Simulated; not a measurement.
# YCl6LiCd2, a composed functional: a self-consistent calculation at fixed positions

Program: an electronic-structure code (development build), plane waves with its own PAW datasets. The cell is a known structure type with other elements put in, at an estimated volume. It was generated, and needn't be a real material.

## Input

Lengths are in Å, energies in eV and positions fractional. Keys for the starting density, mixing and convergence are left out.

```yaml
crystal:
  lattice:
    - [0.0, 4.983437, 4.983437]
    - [4.983437, 0.0, 4.983437]
    - [4.983437, 4.983437, 0.0]
  atoms:
    - { symbol: "Y", position: [0.0, 0.0, 0.0] }
    - { symbol: Cl, position: [0.74954, 0.25046, 0.25046] }
    - { symbol: Cl, position: [0.25046, 0.74954, 0.25046] }
    - { symbol: Cl, position: [0.25046, 0.74954, 0.74954] }
    - { symbol: Cl, position: [0.74954, 0.25046, 0.74954] }
    - { symbol: Cl, position: [0.25046, 0.25046, 0.74954] }
    - { symbol: Cl, position: [0.74954, 0.74954, 0.25046] }
    - { symbol: Li, position: [0.5, 0.5, 0.5] }
    - { symbol: Cd, position: [0.25, 0.25, 0.25] }
    - { symbol: Cd, position: [0.75, 0.75, 0.75] }
kpoints:
  mp_grid: { grid: [3, 3, 3], shift: [0.0, 0.0, 0.0] }
magnetization:
  spin_polarized: false
scf:
  occupations: { method: fermi_dirac }
  lower_state_search: "off"
hamiltonian:
  pseudopotentials: { kind: paw }
  xc: { exchange: r2scan, correlation: pbesol }
basis:
  ecutwfc: 500
```

## Result

- Free energy: -27160.7206 eV per cell, -2716.0721 eV per atom (its zero depends on the PAW datasets)
- Energy extrapolated to zero smearing: -27160.6535 eV per cell
- Valence electrons: 96
- k-points at the start of the run: 4
- Spin: not polarised

Electrons near each atom are the smooth valence density's integral over a sphere (radii in Å: Y 1.40, Cl 1.28, Li 1.40, Cd 1.40). The spheres may overlap, only waves up to 11 Å⁻¹ are summed, and the values aren't ionic charges.

| Atom | Electrons |
|---|---|
| Y 1 | 9.06 |
| Cl 2 | 6.30 |
| Cl 3 | 6.30 |
| Cl 4 | 6.30 |
| Cl 5 | 6.30 |
| Cl 6 | 6.30 |
| Cl 7 | 6.30 |
| Li 8 | 2.76 |
| Cd 9 | 18.37 |
| Cd 10 | 18.37 |

Long-wave Fourier components of the smooth valence density, as its integral over the cell times exp(-iG·r), in electrons:

| h k l | d, Å | Re | Im |
|---|---|---|---|
| 0 0 1 | 5.754 | 5.97 | 0.00 |
| 0 1 0 | 5.754 | 5.97 | 0.00 |
| 1 0 0 | 5.754 | 5.97 | 0.00 |
| 1 1 1 | 5.754 | 5.97 | 0.00 |
| 0 1 1 | 4.983 | -12.5 | 0.00 |
| 1 0 1 | 4.983 | -12.5 | 0.00 |
| 1 1 0 | 4.983 | -12.5 | 0.00 |
| 0 1 -1 | 3.524 | 28.9 | 0.00 |
| 1 0 -1 | 3.524 | 28.9 | 0.00 |
| 1 1 2 | 3.524 | 28.9 | 0.00 |
| 1 -1 0 | 3.524 | 28.9 | 0.00 |
| 1 2 1 | 3.524 | 28.9 | 0.00 |
| 2 1 1 | 3.524 | 28.9 | 0.00 |
| 0 1 2 | 3.005 | 3.44 | 0.00 |

This state isn't known to be the ground state.
